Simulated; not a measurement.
# N2NiBr6, BLYP: a self-consistent calculation at fixed positions

Program: an electronic-structure code (development build), plane waves with its own PAW datasets. The cell is a known structure type with other elements put in, at an estimated volume. It was generated, and needn't be a real material.

## Input

Lengths are in Å, energies in eV and positions fractional. Keys for the starting density, mixing and convergence are left out.

```yaml
crystal:
  lattice:
    - [0.0, 4.69417015, 4.69417015]
    - [4.69417015, 0.0, 4.69417015]
    - [4.69417015, 4.69417015, 0.0]
  atoms:
    - { symbol: "N", position: [0.25, 0.25, 0.25] }
    - { symbol: "N", position: [0.75, 0.75, 0.75] }
    - { symbol: Ni, position: [0.0, 0.0, 0.0] }
    - { symbol: Br, position: [0.756, 0.244, 0.244] }
    - { symbol: Br, position: [0.244, 0.756, 0.244] }
    - { symbol: Br, position: [0.244, 0.756, 0.756] }
    - { symbol: Br, position: [0.756, 0.244, 0.756] }
    - { symbol: Br, position: [0.244, 0.244, 0.756] }
    - { symbol: Br, position: [0.756, 0.756, 0.244] }
kpoints:
  mp_grid: { grid: [4, 4, 4], shift: [0.0, 0.0, 0.0] }
magnetization:
  spin_polarized: false
scf:
  occupations: { method: fermi_dirac }
  lower_state_search: "off"
hamiltonian:
  pseudopotentials: { kind: paw }
  xc: blyp
basis:
  ecutwfc: 420
```

## Result

- Free energy: -23373.6424 eV per cell, -2597.0714 eV per atom (its zero depends on the PAW datasets)
- Energy extrapolated to zero smearing: -23373.3756 eV per cell
- Valence electrons: 70
- k-points at the start of the run: 8
- Spin: not polarised

Electrons near each atom are the smooth valence density's integral over a sphere (radii in Å: N 1.02, Ni 1.38, Br 1.40). The spheres may overlap, only waves up to 11 Å⁻¹ are summed, and the values aren't ionic charges.

| Atom | Electrons |
|---|---|
| N 1 | 4.03 |
| N 2 | 4.03 |
| Ni 3 | 18.25 |
| Br 4 | 5.95 |
| Br 5 | 5.95 |
| Br 6 | 5.95 |
| Br 7 | 5.95 |
| Br 8 | 5.95 |
| Br 9 | 5.95 |

Long-wave Fourier components of the smooth valence density, as its integral over the cell times exp(-iG·r), in electrons:

| h k l | d, Å | Re | Im |
|---|---|---|---|
| 0 0 1 | 5.420 | 17.5 | 0.00 |
| 0 1 0 | 5.420 | 17.5 | 0.00 |
| 1 0 0 | 5.420 | 17.5 | 0.00 |
| 1 1 1 | 5.420 | 17.5 | 0.00 |
| 0 1 1 | 4.694 | 16.8 | 0.00 |
| 1 0 1 | 4.694 | 16.8 | 0.00 |
| 1 1 0 | 4.694 | 16.8 | 0.00 |
| 0 1 -1 | 3.319 | 14.2 | 0.00 |
| 1 0 -1 | 3.319 | 14.2 | 0.00 |
| 1 1 2 | 3.319 | 14.2 | 0.00 |
| 1 2 1 | 3.319 | 14.2 | 0.00 |
| 1 -1 0 | 3.319 | 14.2 | 0.00 |
| 2 1 1 | 3.319 | 14.2 | 0.00 |
| 0 1 2 | 2.831 | 13.0 | 0.00 |

This state isn't known to be the ground state.
